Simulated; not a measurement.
# Er2K2P2, PBE +U: a self-consistent calculation at fixed positions

Program: an electronic-structure code (development build), plane waves with its own PAW datasets. The cell is a known structure type with other elements put in, then strained and with its atoms displaced. It was generated, and needn't be a real material.

## Input

Lengths are in Å, energies in eV and positions fractional. Keys for the starting density, mixing and convergence are left out.

```yaml
crystal:
  lattice:
    - [4.50658, 0.092094, 0.077096]
    - [0.092094, 4.603189, -0.080401]
    - [0.138287, -0.144214, 7.836035]
  atoms:
    - { symbol: Er, position: [0.978274, 0.96782, 0.047524], spin: 3.0 }
    - { symbol: Er, position: [0.531747, 0.52463, 0.025646], spin: -3.0 }
    - { symbol: K, position: [0.463004, 0.029024, 0.651614], spin: 0.0 }
    - { symbol: K, position: [0.034213, 0.511482, 0.351475], spin: 0.0 }
    - { symbol: P, position: [0.482936, 0.014953, 0.210756], spin: 0.0 }
    - { symbol: P, position: [0.062153, 0.514104, 0.804186], spin: 0.0 }
kpoints:
  mp_grid: { grid: [4, 4, 3], shift: [0.0, 0.5, 0.5] }
magnetization:
  spin_polarized: true
scf:
  occupations: { method: fermi_dirac, width: 0.0483 }
hamiltonian:
  pseudopotentials: { kind: paw }
  xc: pbe
  hubbard:
    projectors: all-electron-ortho-atomic
    sites: [{ species: Er, l: f, u_eff: 6.19 }]
basis:
  ecutwfc: 420
```

## Result

- Free energy: -28762.7231 eV per cell, -4793.7872 eV per atom (its zero depends on the PAW datasets)
- Energy extrapolated to zero smearing: -28762.7231 eV per cell
- Valence electrons: 72
- k-points at the start of the run: 24
- Spin: collinear
- Total spin moment of the cell: about 0.0 μB

Electrons near each atom are the smooth valence density's integral over a sphere (radii in Å: Er 1.40, K 1.40, P 1.39). The spheres may overlap, only waves up to 11 Å⁻¹ are summed, and the values aren't ionic charges. The spin moments are the program's own, from other spheres that don't overlap.

| Atom | Electrons | Spin moment, μB |
|---|---|---|
| Er 1 | 20.33 | 2.03 |
| Er 2 | 20.28 | -2.04 |
| K 3 | 7.87 | 0.00 |
| K 4 | 7.89 | 0.00 |
| P 5 | 4.75 | 0.00 |
| P 6 | 4.48 | 0.00 |

Long-wave Fourier components of the smooth valence density, as its integral over the cell times exp(-iG·r), in electrons:

| h k l | d, Å | Re | Im |
|---|---|---|---|
| 0 0 1 | 7.829 | 32.8 | -9.25 |
| 0 1 0 | 4.598 | -0.20 | 5.65 |
| 1 0 0 | 4.502 | -0.06 | 1.34 |
| 0 1 -1 | 4.030 | -2.99 | 4.45 |
| 1 0 1 | 3.964 | 1.85 | 0.19 |
| 0 0 2 | 3.914 | 21.2 | -14.4 |
| 0 1 1 | 3.902 | 1.36 | 8.21 |
| 1 0 -1 | 3.843 | -2.31 | 13.1 |
| 1 1 0 | 3.285 | 14.2 | 2.02 |
| 1 -1 0 | 3.152 | 16.2 | -2.84 |
| 0 1 -2 | 3.036 | -3.26 | 20.2 |
| 1 1 -1 | 3.030 | 30.6 | 5.48 |
| 1 1 1 | 3.029 | 32.9 | -7.03 |
| 1 0 2 | 3.008 | 1.29 | 13.7 |

This state isn't known to be the ground state. An open f shell has many self-consistent states, and a run often ends in a higher one.
